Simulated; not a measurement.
# Pt4Zr4B4, a composed functional: a self-consistent calculation at fixed positions

Program: an electronic-structure code (development build), plane waves with its own PAW datasets. The cell is a known structure type with other elements put in, at an estimated volume, with no exact symmetry. It was generated, and needn't be a real material.

## Input

Lengths are in Å, energies in eV and positions fractional. Keys for the starting density, mixing and convergence are left out.

```yaml
crystal:
  lattice:
    - [6.1835077, 0.03964271, 0.00921636]
    - [0.02344677, 3.65000722, 0.06015963]
    - [0.0105327, 0.11624958, 7.10239224]
  atoms:
    - { symbol: Pt, position: [0.150822, 0.250037, 0.056626] }
    - { symbol: Pt, position: [0.373081, 0.781316, 0.549806] }
    - { symbol: Pt, position: [0.665386, 0.263698, 0.424378] }
    - { symbol: Pt, position: [0.86783, 0.758954, 0.94406] }
    - { symbol: Zr, position: [0.031303, 0.225114, 0.682943] }
    - { symbol: Zr, position: [0.466554, 0.722285, 0.166273] }
    - { symbol: Zr, position: [0.54124, 0.28963, 0.824761] }
    - { symbol: Zr, position: [0.981038, 0.702273, 0.338598] }
    - { symbol: B, position: [0.277735, 0.248297, 0.365742] }
    - { symbol: B, position: [0.236188, 0.737235, 0.867184] }
    - { symbol: B, position: [0.783096, 0.266269, 0.13669] }
    - { symbol: B, position: [0.761957, 0.696458, 0.626276] }
kpoints:
  mp_grid: { grid: [3, 5, 3], shift: [0.5, 0.5, 0.0] }
magnetization:
  spin_polarized: false
scf:
  occupations: { method: fermi_dirac }
  lower_state_search: "off"
hamiltonian:
  pseudopotentials: { kind: paw }
  xc: { exchange: { rpw86: 0.23, pbe: 0.77 }, correlation: pbe }
basis:
  ecutwfc: 420
```

## Result

- Free energy: -67568.7625 eV per cell, -5630.7302 eV per atom (its zero depends on the PAW datasets)
- Energy extrapolated to zero smearing: -67568.6479 eV per cell
- Valence electrons: 132
- k-points at the start of the run: 23
- Spin: not polarised

Electrons near each atom are the smooth valence density's integral over a sphere (radii in Å: Pt 1.40, Zr 1.40, B 1.15). The spheres may overlap, only waves up to 11 Å⁻¹ are summed, and the values aren't ionic charges.

| Atom | Electrons |
|---|---|
| Pt 1 | 17.44 |
| Pt 2 | 17.32 |
| Pt 3 | 17.43 |
| Pt 4 | 17.41 |
| Zr 5 | 10.33 |
| Zr 6 | 10.30 |
| Zr 7 | 10.24 |
| Zr 8 | 10.35 |
| B 9 | 2.89 |
| B 10 | 2.89 |
| B 11 | 2.93 |
| B 12 | 2.90 |

Long-wave Fourier components of the smooth valence density, as its integral over the cell times exp(-iG·r), in electrons:

| h k l | d, Å | Re | Im |
|---|---|---|---|
| 0 0 1 | 7.099 | 0.63 | -1.69 |
| 1 0 0 | 6.183 | 1.62 | 0.85 |
| 1 0 1 | 4.669 | 17.5 | -0.95 |
| 1 0 -1 | 4.657 | 17.4 | -3.31 |
| 0 1 0 | 3.648 | -2.94 | -0.37 |
| 0 0 2 | 3.550 | 19.9 | 3.40 |
| 0 1 1 | 3.289 | -0.32 | 2.37 |
| 0 1 -1 | 3.203 | -1.92 | -3.95 |
| 1 1 0 | 3.160 | 2.11 | -4.27 |
| 1 -1 0 | 3.125 | -0.13 | -1.96 |
| 2 0 0 | 3.092 | 6.74 | 1.63 |
| 1 0 2 | 3.082 | -21.1 | 0.21 |
| 1 0 -2 | 3.075 | 22.7 | -2.63 |
| 1 1 1 | 2.919 | -21.3 | 5.14 |

This state isn't known to be the ground state.
